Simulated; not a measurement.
# Mg3Au3Yb3, PBEsol: a self-consistent calculation at fixed positions

Program: an electronic-structure code (development build), plane waves with its own PAW datasets. The cell is a known structure type with other elements put in, then strained and with its atoms displaced. It was generated, and needn't be a real material.

## Input

Lengths are in Å, energies in eV and positions fractional. Keys for the starting density, mixing and convergence are left out.

```yaml
crystal:
  lattice:
    - [3.757686, 6.768755, 0.133591]
    - [-3.520625, 6.631888, 0.092918]
    - [0.022195, 0.071364, 4.23046]
  atoms:
    - { symbol: Mg, position: [0.762827, 0.225884, 0.501181] }
    - { symbol: Mg, position: [0.236906, 0.995458, 0.482583] }
    - { symbol: Mg, position: [0.995044, 0.754799, 0.526001] }
    - { symbol: Au, position: [0.979365, 0.020743, 0.000411] }
    - { symbol: Au, position: [0.339292, 0.330023, 0.511181] }
    - { symbol: Au, position: [0.665204, 0.68152, 0.491035] }
    - { symbol: Yb, position: [0.41037, 0.586164, 0.030058] }
    - { symbol: Yb, position: [0.58093, 0.005216, 0.01249] }
    - { symbol: Yb, position: [0.998769, 0.413208, 0.988919] }
kpoints:
  mp_grid: { grid: [3, 3, 4], shift: [0.0, 0.0, 0.0] }
magnetization:
  spin_polarized: false
scf:
  occupations: { method: fermi_dirac }
  lower_state_search: "off"
hamiltonian:
  pseudopotentials: { kind: paw }
  xc: pbesol
basis:
  ecutwfc: 420
```

## Result

- Free energy: -85792.7824 eV per cell, -9532.5314 eV per atom (its zero depends on the PAW datasets)
- Energy extrapolated to zero smearing: -85792.5825 eV per cell
- Valence electrons: 159
- k-points at the start of the run: 19
- Spin: not polarised

Electrons near each atom are the smooth valence density's integral over a sphere (radii in Å: Mg 1.40, Au 1.40, Yb 1.40). The spheres may overlap, only waves up to 11 Å⁻¹ are summed, and the values aren't ionic charges.

| Atom | Electrons |
|---|---|
| Mg 1 | 9.11 |
| Mg 2 | 9.00 |
| Mg 3 | 9.01 |
| Au 4 | 17.97 |
| Au 5 | 17.90 |
| Au 6 | 17.88 |
| Yb 7 | 21.99 |
| Yb 8 | 22.04 |
| Yb 9 | 22.01 |

Long-wave Fourier components of the smooth valence density, as its integral over the cell times exp(-iG·r), in electrons:

| h k l | d, Å | Re | Im |
|---|---|---|---|
| 1 1 0 | 6.694 | -6.34 | 1.87 |
| 1 0 0 | 6.491 | -5.90 | 1.90 |
| 0 1 0 | 6.297 | -3.14 | -2.08 |
| 0 0 1 | 4.229 | 18.6 | -3.15 |
| 2 1 0 | 3.867 | 12.1 | -22.2 |
| 1 2 0 | 3.744 | 13.1 | 16.2 |
| 1 -1 0 | 3.637 | 9.95 | 24.3 |
| 1 1 1 | 3.630 | 4.18 | -4.42 |
| 1 0 1 | 3.584 | 5.23 | 7.08 |
| 1 1 -1 | 3.522 | 8.07 | 2.26 |
| 0 1 1 | 3.522 | 6.37 | -3.71 |
| 1 0 -1 | 3.503 | 6.21 | -5.67 |
| 0 1 -1 | 3.499 | 0.99 | -2.61 |
| 2 2 0 | 3.347 | 27.7 | 1.47 |

This state isn't known to be the ground state.
